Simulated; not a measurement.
# I6Si2SnAs2S6Ca2, PBE: a self-consistent calculation at fixed positions

Program: an electronic-structure code (development build), plane waves with its own PAW datasets. The cell is a stack of two films. It was generated, and needn't be a real material.

## Input

Lengths are in Å, energies in eV and positions fractional. Keys for the starting density, mixing and convergence are left out.

```yaml
crystal:
  lattice:
    - [6.815104, 0.002267, -0.004957]
    - [3.410317, 8.384351, -0.019505]
    - [-0.00795, -0.022374, 10.9621]
  atoms:
    - { symbol: I, position: [0.95903, 0.695546, 0.472484] }
    - { symbol: I, position: [0.897771, 0.829158, 0.134969] }
    - { symbol: I, position: [0.474333, 0.739725, 0.297949] }
    - { symbol: I, position: [0.796266, 0.334502, 0.06067] }
    - { symbol: I, position: [0.857674, 0.223967, 0.383834] }
    - { symbol: I, position: [0.324064, 0.292043, 0.198131] }
    - { symbol: Si, position: [0.801487, 0.685403, 0.282364] }
    - { symbol: Si, position: [0.987897, 0.369479, 0.226752] }
    - { symbol: Sn, position: [0.642621, 0.679738, 0.872828] }
    - { symbol: As, position: [0.79791, 0.385653, 0.632331] }
    - { symbol: As, position: [0.194689, 0.596641, 0.715027] }
    - { symbol: S, position: [0.585385, 0.229526, 0.634624] }
    - { symbol: S, position: [0.110958, 0.206034, 0.603273] }
    - { symbol: S, position: [0.818963, 0.419907, 0.834911] }
    - { symbol: S, position: [0.393744, 0.741274, 0.688034] }
    - { symbol: S, position: [0.891436, 0.773881, 0.741944] }
    - { symbol: S, position: [0.455823, 0.955719, 0.91774] }
    - { symbol: Ca, position: [0.997549, 0.051686, 0.857704] }
    - { symbol: Ca, position: [0.297061, 0.318102, 0.895839] }
kpoints:
  mp_grid: { grid: [3, 2, 2], shift: [0.5, 0.5, 0.0] }
magnetization:
  spin_polarized: false
scf:
  occupations: { method: fermi_dirac }
  lower_state_search: "off"
hamiltonian:
  pseudopotentials: { kind: paw }
  xc: pbe
basis:
  ecutwfc: 420
```

## Result

- Free energy: -71131.8967 eV per cell, -3743.7840 eV per atom (its zero depends on the PAW datasets)
- Energy extrapolated to zero smearing: -71131.7703 eV per cell
- Valence electrons: 210
- k-points at the start of the run: 6
- Spin: not polarised

Electrons near each atom are the smooth valence density's integral over a sphere (radii in Å: I 1.40, Si 1.40, Sn 1.40, As 1.40, S 1.32, Ca 1.40). The spheres may overlap, only waves up to 11 Å⁻¹ are summed, and the values aren't ionic charges.

| Atom | Electrons |
|---|---|
| I 1 | 15.17 |
| I 2 | 15.20 |
| I 3 | 15.34 |
| I 4 | 15.28 |
| I 5 | 15.10 |
| I 6 | 15.31 |
| Si 7 | 4.09 |
| Si 8 | 3.88 |
| Sn 9 | 12.45 |
| As 10 | 14.24 |
| As 11 | 14.26 |
| S 12 | 5.14 |
| S 13 | 5.30 |
| S 14 | 5.66 |
| S 15 | 5.30 |
| S 16 | 5.46 |
| S 17 | 5.28 |
| Ca 18 | 8.27 |
| Ca 19 | 8.29 |

Long-wave Fourier components of the smooth valence density, as its integral over the cell times exp(-iG·r), in electrons:

| h k l | d, Å | Re | Im |
|---|---|---|---|
| 0 0 1 | 10.962 | 4.33 | 3.89 |
| 0 1 0 | 8.383 | -31.4 | -0.86 |
| 0 1 -1 | 6.672 | 13.1 | 6.42 |
| 0 1 1 | 6.646 | 3.61 | -19.6 |
| 1 1 0 | 6.315 | 1.93 | -12.6 |
| 1 0 0 | 6.312 | 25.8 | 30.0 |
| 0 0 2 | 5.481 | -24.7 | -1.96 |
| 1 1 -1 | 5.479 | -13.7 | -9.17 |
| 1 0 1 | 5.471 | -8.29 | 3.08 |
| 1 0 -1 | 5.470 | -19.6 | -3.07 |
| 1 1 1 | 5.465 | -5.90 | 4.79 |
| 0 1 -2 | 4.596 | 21.9 | -25.7 |
| 0 1 2 | 4.579 | -6.46 | -1.41 |
| 1 2 0 | 4.323 | -16.5 | -13.0 |

This state isn't known to be the ground state.
